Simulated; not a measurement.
# Al3Ga2Ho2, a composed functional: a self-consistent calculation at fixed positions

Program: an electronic-structure code (development build), plane waves with its own PAW datasets. The cell is a known structure type with other elements put in, then strained and with its atoms displaced. It was generated, and needn't be a real material.

## Input

Lengths are in Å, energies in eV and positions fractional. Keys for the starting density, mixing and convergence are left out.

```yaml
crystal:
  lattice:
    - [-0.040505, 3.914536, -0.075022]
    - [5.013125, -2.00817, 0.057554]
    - [1.193005, 0.108042, -6.355859]
  atoms:
    - { symbol: Al, position: [0.273923, 0.636672, 0.865945] }
    - { symbol: Al, position: [0.710852, 0.4085, 0.099273] }
    - { symbol: Ga, position: [0.12866, 0.197779, 0.352323] }
    - { symbol: Ga, position: [0.915352, 0.846015, 0.662535] }
    - { symbol: Al, position: [0.971996, 0.986661, 0.98483] }
    - { symbol: Ho, position: [0.590036, 0.219877, 0.706413] }
    - { symbol: Ho, position: [0.360723, 0.767441, 0.305319] }
kpoints:
  mp_grid: { grid: [5, 4, 3], shift: [0.5, 0.5, 0.5] }
magnetization:
  spin_polarized: false
scf:
  occupations: { method: gaussian, width: 0.0689 }
  lower_state_search: "off"
hamiltonian:
  pseudopotentials: { kind: paw }
  xc: { exchange: { pbe: 0.22, rpw86: 0.78 }, correlation: lda }
basis:
  ecutwfc: 420
```

## Result

- Free energy: -32251.3380 eV per cell, -4607.3340 eV per atom (its zero depends on the PAW datasets)
- Energy extrapolated to zero smearing: -32251.2726 eV per cell
- Valence electrons: 77
- k-points at the start of the run: 30
- Spin: not polarised

Electrons near each atom are the smooth valence density's integral over a sphere (radii in Å: Al 1.40, Ga 1.40, Ho 1.40). The spheres may overlap, only waves up to 11 Å⁻¹ are summed, and the values aren't ionic charges.

| Atom | Electrons |
|---|---|
| Al 1 | 2.47 |
| Al 2 | 2.34 |
| Ga 3 | 12.38 |
| Ga 4 | 12.64 |
| Al 5 | 2.43 |
| Ho 6 | 19.25 |
| Ho 7 | 19.13 |

Long-wave Fourier components of the smooth valence density, as its integral over the cell times exp(-iG·r), in electrons:

| h k l | d, Å | Re | Im |
|---|---|---|---|
| 0 0 1 | 6.357 | -19.3 | 1.61 |
| 0 1 0 | 4.910 | 14.3 | -0.67 |
| 0 1 1 | 4.279 | 7.31 | 4.37 |
| 1 -1 0 | 3.668 | -5.02 | -2.82 |
| 1 0 0 | 3.601 | -6.42 | -5.58 |
| 0 1 -1 | 3.584 | -19.5 | -3.16 |
| 1 0 1 | 3.279 | -27.9 | 2.38 |
| 1 -1 -1 | 3.222 | -26.1 | -2.37 |
| 0 0 2 | 3.179 | -29.2 | 2.51 |
| 1 -1 1 | 3.134 | 20.0 | 1.70 |
| 1 0 -1 | 3.005 | 23.9 | 4.46 |
| 0 1 2 | 2.920 | -7.06 | -2.06 |
| 1 -2 0 | 2.544 | 13.6 | 1.09 |
| 1 0 2 | 2.513 | 28.6 | 0.99 |

This state isn't known to be the ground state.
